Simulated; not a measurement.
# Te2Sm2, r2SCAN: a self-consistent calculation at fixed positions

Program: an electronic-structure code (development build), plane waves with its own PAW datasets. The cell matches entry 1541234 of the Crystallography Open Database, at 0.991 times its volume per atom.

## Input

Lengths are in Å, energies in eV and positions fractional. Keys for the starting density, mixing and convergence are left out.

```yaml
crystal:
  lattice:
    - [3.27982965, 6.55965929, 3.27982965]
    - [3.27982965, 0.0, 3.27982965]
    - [-3.27982965, 0.0, 3.27982965]
  atoms:
    - { symbol: Te, position: [0.0, 0.5, 0.5] }
    - { symbol: Te, position: [0.5, 0.5, 0.0] }
    - { symbol: Sm, position: [0.0, 0.0, 0.0] }
    - { symbol: Sm, position: [0.5, 0.0, 0.5] }
kpoints:
  mp_grid: { grid: [3, 5, 4], shift: [0.0, 0.0, 0.5] }
magnetization:
  spin_polarized: true
scf:
  occupations: { method: fermi_dirac }
hamiltonian:
  pseudopotentials: { kind: paw }
  xc: r2scan
basis:
  ecutwfc: 500
```

## Result

- Free energy: -30513.9459 eV per cell, -7628.4865 eV per atom (its zero depends on the PAW datasets)
- Energy extrapolated to zero smearing: -30513.8898 eV per cell
- Valence electrons: 64
- k-points at the start of the run: 16
- Spin: collinear
- Total spin moment of the cell: about 11.9 μB

Electrons near each atom are the smooth valence density's integral over a sphere (radii in Å: Te 1.40, Sm 1.40). The spheres may overlap, only waves up to 11 Å⁻¹ are summed, and the values aren't ionic charges. The spin moments are the program's own, from other spheres that don't overlap.

| Atom | Electrons | Spin moment, μB |
|---|---|---|
| Te 1 | 14.25 | -0.07 |
| Te 2 | 14.25 | -0.07 |
| Sm 3 | 13.72 | 5.81 |
| Sm 4 | 13.72 | 5.81 |

Long-wave Fourier components of the smooth valence density, as its integral over the cell times exp(-iG·r), in electrons:

| h k l | d, Å | Re | Im |
|---|---|---|---|
| 0 1 0 | 3.787 | -1.47 | 0.00 |
| 1 0 1 | 3.787 | -1.47 | 0.00 |
| 1 0 -1 | 3.787 | -1.47 | 0.00 |
| 2 1 0 | 3.787 | -1.47 | 0.00 |
| 1 1 1 | 3.280 | 39.3 | 0.00 |
| 1 1 -1 | 3.280 | 39.3 | 0.00 |
| 2 0 0 | 3.280 | 39.3 | 0.00 |
| 0 0 2 | 2.319 | 27.5 | 0.00 |
| 2 2 0 | 2.319 | 27.5 | 0.00 |
| 3 1 -1 | 2.319 | 27.5 | 0.00 |
| 1 -1 1 | 2.319 | 27.5 | 0.00 |
| 1 -1 -1 | 2.319 | 27.5 | 0.00 |
| 3 1 1 | 2.319 | 27.5 | 0.00 |
| 3 2 -1 | 1.978 | -1.25 | 0.00 |

This state isn't known to be the ground state. An open f shell has many self-consistent states, and a run often ends in a higher one.
